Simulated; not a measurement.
# GaTi2Fe4, PBE: a self-consistent calculation at fixed positions

Program: an electronic-structure code (development build), plane waves with its own PAW datasets. The cell is a crystal's, with a point defect. It was generated, and needn't be a real material.

## Input

Lengths are in Å, energies in eV and positions fractional. Keys for the starting density, mixing and convergence are left out.

```yaml
crystal:
  lattice:
    - [-2.990836, -0.002432, 2.989831]
    - [2.998108, -0.002538, 2.997102]
    - [-0.000106, 5.988947, -0.00497]
  atoms:
    - { symbol: Ga, position: [0.484333, 0.520233, 0.516107] }
    - { symbol: Ti, position: [0.015414, 0.00381, 0.500004] }
    - { symbol: Ti, position: [0.497747, 0.514768, 0.984549] }
    - { symbol: Fe, position: [0.005696, 0.516525, 0.230748] }
    - { symbol: Fe, position: [0.46084, 0.954408, 0.752263] }
    - { symbol: Fe, position: [0.017423, 0.4997, 0.737517] }
    - { symbol: Fe, position: [0.495196, 0.011849, 0.26286] }
kpoints:
  mp_grid: { grid: [4, 4, 3], shift: [0.0, 0.0, 0.5] }
magnetization:
  spin_polarized: false
scf:
  occupations: { method: fermi_dirac }
  lower_state_search: "off"
hamiltonian:
  pseudopotentials: { kind: paw }
  xc: pbe
basis:
  ecutwfc: 420
```

## Result

- Free energy: -26701.7289 eV per cell, -3814.5327 eV per atom (its zero depends on the PAW datasets)
- Energy extrapolated to zero smearing: -26701.4876 eV per cell
- Valence electrons: 101
- k-points at the start of the run: 26
- Spin: not polarised

Electrons near each atom are the smooth valence density's integral over a sphere (radii in Å: Ga 1.40, Ti 1.40, Fe 1.40). The spheres may overlap, only waves up to 11 Å⁻¹ are summed, and the values aren't ionic charges.

| Atom | Electrons |
|---|---|
| Ga 1 | 12.47 |
| Ti 2 | 11.13 |
| Ti 3 | 11.09 |
| Fe 4 | 15.51 |
| Fe 5 | 15.79 |
| Fe 6 | 15.76 |
| Fe 7 | 15.61 |

Long-wave Fourier components of the smooth valence density, as its integral over the cell times exp(-iG·r), in electrons:

| h k l | d, Å | Re | Im |
|---|---|---|---|
| 0 0 1 | 5.989 | -12.0 | 2.31 |
| 0 1 0 | 4.239 | -10.9 | 6.17 |
| 1 0 0 | 4.229 | -10.2 | -7.72 |
| 0 1 -1 | 3.462 | -4.40 | 2.32 |
| 0 1 1 | 3.458 | -11.1 | -2.35 |
| 1 0 -1 | 3.456 | -8.66 | 3.14 |
| 1 0 1 | 3.453 | -1.32 | 0.23 |
| 0 0 2 | 2.994 | -21.7 | -2.78 |
| 1 -1 0 | 2.994 | -22.2 | 2.11 |
| 1 1 0 | 2.994 | -20.3 | -4.23 |
| 1 1 -1 | 2.679 | -14.3 | -2.34 |
| 1 -1 1 | 2.678 | -11.7 | 0.65 |
| 1 -1 -1 | 2.678 | -4.15 | -2.11 |
| 1 1 1 | 2.676 | -1.73 | 3.37 |

This state isn't known to be the ground state.
